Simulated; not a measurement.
# O4Bi2I, PBE: a self-consistent calculation at fixed positions

Program: an electronic-structure code (development build), plane waves with its own PAW datasets. The cell is a crystal's, with a point defect. It was generated, and needn't be a real material.

## Input

Lengths are in Å, energies in eV and positions fractional. Keys for the starting density, mixing and convergence are left out.

```yaml
crystal:
  lattice:
    - [3.972681, 0.057716, 0.011148]
    - [0.057716, 3.873837, 0.017574]
    - [0.027271, 0.042989, 9.422175]
  atoms:
    - { symbol: O, position: [0.456396, 0.9122, 0.855829] }
    - { symbol: O, position: [0.01002, 0.458456, 0.857562] }
    - { symbol: O, position: [0.506641, 0.019802, 0.121459] }
    - { symbol: O, position: [0.034356, 0.498443, 0.145853] }
    - { symbol: Bi, position: [0.5599, 0.515071, 0.754476] }
    - { symbol: Bi, position: [0.478555, 0.546513, 0.266358] }
    - { symbol: I, position: [0.01987, 0.019508, 0.512291] }
kpoints:
  mp_grid: { grid: [5, 5, 2], shift: [0.0, 0.0, 0.0] }
magnetization:
  spin_polarized: false
scf:
  occupations: { method: fermi_dirac }
  lower_state_search: "off"
hamiltonian:
  pseudopotentials: { kind: paw }
  xc: pbe
basis:
  ecutwfc: 420
```

## Result

- Free energy: -34565.8274 eV per cell, -4937.9753 eV per atom (its zero depends on the PAW datasets)
- Energy extrapolated to zero smearing: -34565.6983 eV per cell
- Valence electrons: 71
- k-points at the start of the run: 26
- Spin: not polarised

Electrons near each atom are the smooth valence density's integral over a sphere (radii in Å: O 0.95, Bi 1.40, I 1.40). The spheres may overlap, only waves up to 11 Å⁻¹ are summed, and the values aren't ionic charges.

| Atom | Electrons |
|---|---|
| O 1 | 5.59 |
| O 2 | 5.46 |
| O 3 | 5.32 |
| O 4 | 5.40 |
| Bi 5 | 13.10 |
| Bi 6 | 12.65 |
| I 7 | 15.09 |

Long-wave Fourier components of the smooth valence density, as its integral over the cell times exp(-iG·r), in electrons:

| h k l | d, Å | Re | Im |
|---|---|---|---|
| 0 0 1 | 9.422 | -1.77 | 1.79 |
| 0 0 2 | 4.711 | -11.9 | 0.72 |
| 1 0 0 | 3.971 | -6.53 | -1.80 |
| 0 1 0 | 3.873 | -7.42 | 2.87 |
| 1 0 1 | 3.667 | -15.1 | 1.26 |
| 1 0 -1 | 3.652 | -7.29 | -0.93 |
| 0 1 1 | 3.593 | -10.1 | 2.19 |
| 0 1 -1 | 3.571 | -10.9 | 0.86 |
| 0 0 3 | 3.141 | -23.6 | 0.76 |
| 1 0 2 | 3.045 | 24.5 | -5.68 |
| 1 0 -2 | 3.028 | 23.2 | 0.65 |
| 0 1 2 | 3.005 | 24.0 | -8.49 |
| 0 1 -2 | 2.978 | 28.7 | -0.35 |
| 1 1 0 | 2.814 | 7.78 | -9.19 |

This state isn't known to be the ground state.
